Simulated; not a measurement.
# IrBaPt3, r2SCAN: a self-consistent calculation at fixed positions

Program: an electronic-structure code (development build), plane waves with its own PAW datasets. The cell is a known structure type with other elements put in, at an estimated volume. It was generated, and needn't be a real material.

## Input

Lengths are in Å, energies in eV and positions fractional. Keys for the starting density, mixing and convergence are left out.

```yaml
crystal:
  lattice:
    - [4.46031968, 0.0, 0.0]
    - [0.0, 4.46031968, 0.0]
    - [0.0, 0.0, 4.46031968]
  atoms:
    - { symbol: Ir, position: [0.0, 0.0, 0.0] }
    - { symbol: Ba, position: [0.5, 0.5, 0.5] }
    - { symbol: Pt, position: [0.5, 0.0, 0.0] }
    - { symbol: Pt, position: [0.0, 0.5, 0.0] }
    - { symbol: Pt, position: [0.0, 0.0, 0.5] }
kpoints:
  mp_grid: { grid: [4, 4, 4], shift: [0.0, 0.0, 0.0] }
magnetization:
  spin_polarized: false
scf:
  occupations: { method: fermi_dirac }
  lower_state_search: "off"
hamiltonian:
  pseudopotentials: { kind: paw }
  xc: r2scan
basis:
  ecutwfc: 500
```

## Result

- Free energy: -55517.6137 eV per cell, -11103.5227 eV per atom (its zero depends on the PAW datasets)
- Energy extrapolated to zero smearing: -55517.5281 eV per cell
- Valence electrons: 81
- k-points at the start of the run: 10
- Spin: not polarised

Electrons near each atom are the smooth valence density's integral over a sphere (radii in Å: Ir 1.40, Ba 1.40, Pt 1.40). The spheres may overlap, only waves up to 11 Å⁻¹ are summed, and the values aren't ionic charges.

| Atom | Electrons |
|---|---|
| Ir 1 | 17.82 |
| Ba 2 | 7.54 |
| Pt 3 | 17.70 |
| Pt 4 | 17.70 |
| Pt 5 | 17.70 |

Long-wave Fourier components of the smooth valence density, as its integral over the cell times exp(-iG·r), in electrons:

| h k l | d, Å | Re | Im |
|---|---|---|---|
| 0 0 1 | 4.460 | 21.4 | 0.00 |
| 0 1 0 | 4.460 | 21.4 | 0.00 |
| 1 0 0 | 4.460 | 21.4 | 0.00 |
| 0 1 1 | 3.154 | 2.65 | 0.00 |
| 0 1 -1 | 3.154 | 2.65 | 0.00 |
| 1 0 1 | 3.154 | 2.65 | 0.00 |
| 1 0 -1 | 3.154 | 2.65 | 0.00 |
| 1 1 0 | 3.154 | 2.65 | 0.00 |
| 1 -1 0 | 3.154 | 2.65 | 0.00 |
| 1 1 1 | 2.575 | -21.9 | 0.00 |
| 1 1 -1 | 2.575 | -21.9 | 0.00 |
| 1 -1 1 | 2.575 | -21.9 | 0.00 |
| 1 -1 -1 | 2.575 | -21.9 | 0.00 |
| 0 0 2 | 2.230 | 31.4 | 0.00 |

This state isn't known to be the ground state.
